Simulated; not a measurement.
# Sb2Be2Na2, BLYP: a self-consistent calculation at fixed positions

Program: an electronic-structure code (development build), plane waves with its own PAW datasets. The cell matches entry 7221254 of the Crystallography Open Database, at 1.045 times its volume per atom.

## Input

Lengths are in Å, energies in eV and positions fractional. Keys for the starting density, mixing and convergence are left out.

```yaml
crystal:
  lattice:
    - [4.204883, 0.0, 0.0]
    - [-2.102442, 3.641536, 0.0]
    - [0.0, 0.0, 9.456929]
  atoms:
    - { symbol: Sb, position: [0.3333, 0.6667, 0.25] }
    - { symbol: Sb, position: [0.6666, 0.3333, 0.75] }
    - { symbol: Be, position: [0.3333, 0.6667, 0.75] }
    - { symbol: Be, position: [0.6666, 0.3333, 0.25] }
    - { symbol: Na, position: [0.0, 0.0, 0.0] }
    - { symbol: Na, position: [0.0, 0.0, 0.5] }
kpoints:
  mp_grid: { grid: [5, 5, 2], shift: [0.0, 0.0, 0.5] }
magnetization:
  spin_polarized: false
scf:
  occupations: { method: fermi_dirac }
  lower_state_search: "off"
hamiltonian:
  pseudopotentials: { kind: paw }
  xc: blyp
basis:
  ecutwfc: 420
```

## Result

- Free energy: -16168.7764 eV per cell, -2694.7961 eV per atom (its zero depends on the PAW datasets)
- Energy extrapolated to zero smearing: -16168.7760 eV per cell
- Valence electrons: 52
- k-points at the start of the run: 9
- Spin: not polarised

Electrons near each atom are the smooth valence density's integral over a sphere (radii in Å: Sb 1.40, Be 1.31, Na 1.40). The spheres may overlap, only waves up to 11 Å⁻¹ are summed, and the values aren't ionic charges.

| Atom | Electrons |
|---|---|
| Sb 1 | 13.33 |
| Sb 2 | 13.33 |
| Be 3 | 1.79 |
| Be 4 | 1.79 |
| Na 5 | 8.20 |
| Na 6 | 8.20 |

Long-wave Fourier components of the smooth valence density, as its integral over the cell times exp(-iG·r), in electrons:

| h k l | d, Å | Re | Im |
|---|---|---|---|
| 0 0 2 | 4.729 | -10.9 | 0.00 |
| 0 1 0 | 3.642 | 3.03 | 0.00 |
| 1 0 0 | 3.642 | 3.02 | 0.00 |
| 1 -1 0 | 3.642 | 3.02 | 0.00 |
| 0 1 1 | 3.398 | 15.8 | 0.00 |
| 0 1 -1 | 3.398 | -15.8 | 0.00 |
| 1 0 1 | 3.398 | -15.8 | 0.00 |
| 1 0 -1 | 3.398 | 15.8 | 0.00 |
| 1 -1 1 | 3.398 | 15.8 | 0.00 |
| 1 -1 -1 | 3.398 | -15.8 | 0.00 |
| 0 1 2 | 2.885 | 22.2 | 0.00 |
| 0 1 -2 | 2.885 | 22.2 | 0.00 |
| 1 0 2 | 2.885 | 22.2 | 0.00 |
| 1 0 -2 | 2.885 | 22.2 | 0.00 |

This state isn't known to be the ground state.
